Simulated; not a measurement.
# Mn4Co4Si4, a composed functional: a self-consistent calculation at fixed positions

Program: an electronic-structure code (development build), plane waves with its own PAW datasets. The cell is strained, with displaced atoms. It was generated, and needn't be a real material.

## Input

Lengths are in Å, energies in eV and positions fractional. Keys for the starting density, mixing and convergence are left out.

```yaml
crystal:
  lattice:
    - [5.812339, 0.012188, 0.106686]
    - [0.007675, 3.647566, 0.035995]
    - [0.124874, 0.066909, 6.691834]
  atoms:
    - { symbol: Mn, position: [0.988848, 0.257921, 0.165984] }
    - { symbol: Mn, position: [0.53833, 0.779097, 0.666491] }
    - { symbol: Mn, position: [0.462781, 0.239849, 0.331569] }
    - { symbol: Mn, position: [0.026137, 0.693997, 0.847563] }
    - { symbol: Co, position: [0.185778, 0.264043, 0.577201] }
    - { symbol: Co, position: [0.315366, 0.780479, 0.068077] }
    - { symbol: Co, position: [0.693103, 0.258048, 0.92283] }
    - { symbol: Co, position: [0.824529, 0.738061, 0.423201] }
    - { symbol: Si, position: [0.782219, 0.261509, 0.634069] }
    - { symbol: Si, position: [0.733424, 0.73754, 0.121732] }
    - { symbol: Si, position: [0.256559, 0.235777, 0.893216] }
    - { symbol: Si, position: [0.238452, 0.741549, 0.387886] }
kpoints:
  mp_grid: { grid: [3, 5, 3], shift: [0.5, 0.0, 0.5] }
magnetization:
  spin_polarized: false
scf:
  occupations: { method: cold, width: 0.0618 }
  lower_state_search: "off"
hamiltonian:
  pseudopotentials: { kind: paw }
  xc: { exchange: rpbe, correlation: lda }
basis:
  ecutwfc: 420
```

## Result

- Free energy: -38969.6749 eV per cell, -3247.4729 eV per atom (its zero depends on the PAW datasets)
- Energy extrapolated to zero smearing: -38969.6735 eV per cell
- Valence electrons: 144
- k-points at the start of the run: 23
- Spin: not polarised

Electrons near each atom are the smooth valence density's integral over a sphere (radii in Å: Mn 1.40, Co 1.39, Si 1.40). The spheres may overlap, only waves up to 11 Å⁻¹ are summed, and the values aren't ionic charges.

| Atom | Electrons |
|---|---|
| Mn 1 | 14.90 |
| Mn 2 | 14.81 |
| Mn 3 | 14.86 |
| Mn 4 | 15.02 |
| Co 5 | 17.41 |
| Co 6 | 17.45 |
| Co 7 | 17.42 |
| Co 8 | 17.32 |
| Si 9 | 4.42 |
| Si 10 | 4.19 |
| Si 11 | 4.49 |
| Si 12 | 4.30 |

Long-wave Fourier components of the smooth valence density, as the integral over the cell of the density times exp(-iG·r), in electrons:

| h k l | d, Å | Re | Im |
|---|---|---|---|
| 0 0 1 | 6.687 | 1.85 | 0.23 |
| 1 0 0 | 5.809 | 2.40 | -1.36 |
| 1 0 1 | 4.468 | 1.56 | -1.06 |
| 1 0 -1 | 4.308 | 6.45 | 0.15 |
| 0 1 0 | 3.647 | -2.29 | -1.11 |
| 0 0 2 | 3.344 | 11.4 | 1.54 |
| 0 1 1 | 3.229 | -9.24 | -2.60 |
| 0 1 -1 | 3.176 | 9.08 | 3.05 |
| 1 1 0 | 3.094 | -10.7 | -2.68 |
| 1 -1 0 | 3.084 | -6.19 | -1.43 |
| 1 0 2 | 2.945 | -24.5 | 0.04 |
| 2 0 0 | 2.905 | -0.03 | 0.12 |
| 1 0 -2 | 2.853 | 28.3 | -2.71 |
| 1 1 1 | 2.848 | 38.9 | -5.01 |

This state isn't known to be the ground state. Spin polarisation was switched off, and a magnetic state may lie much lower.
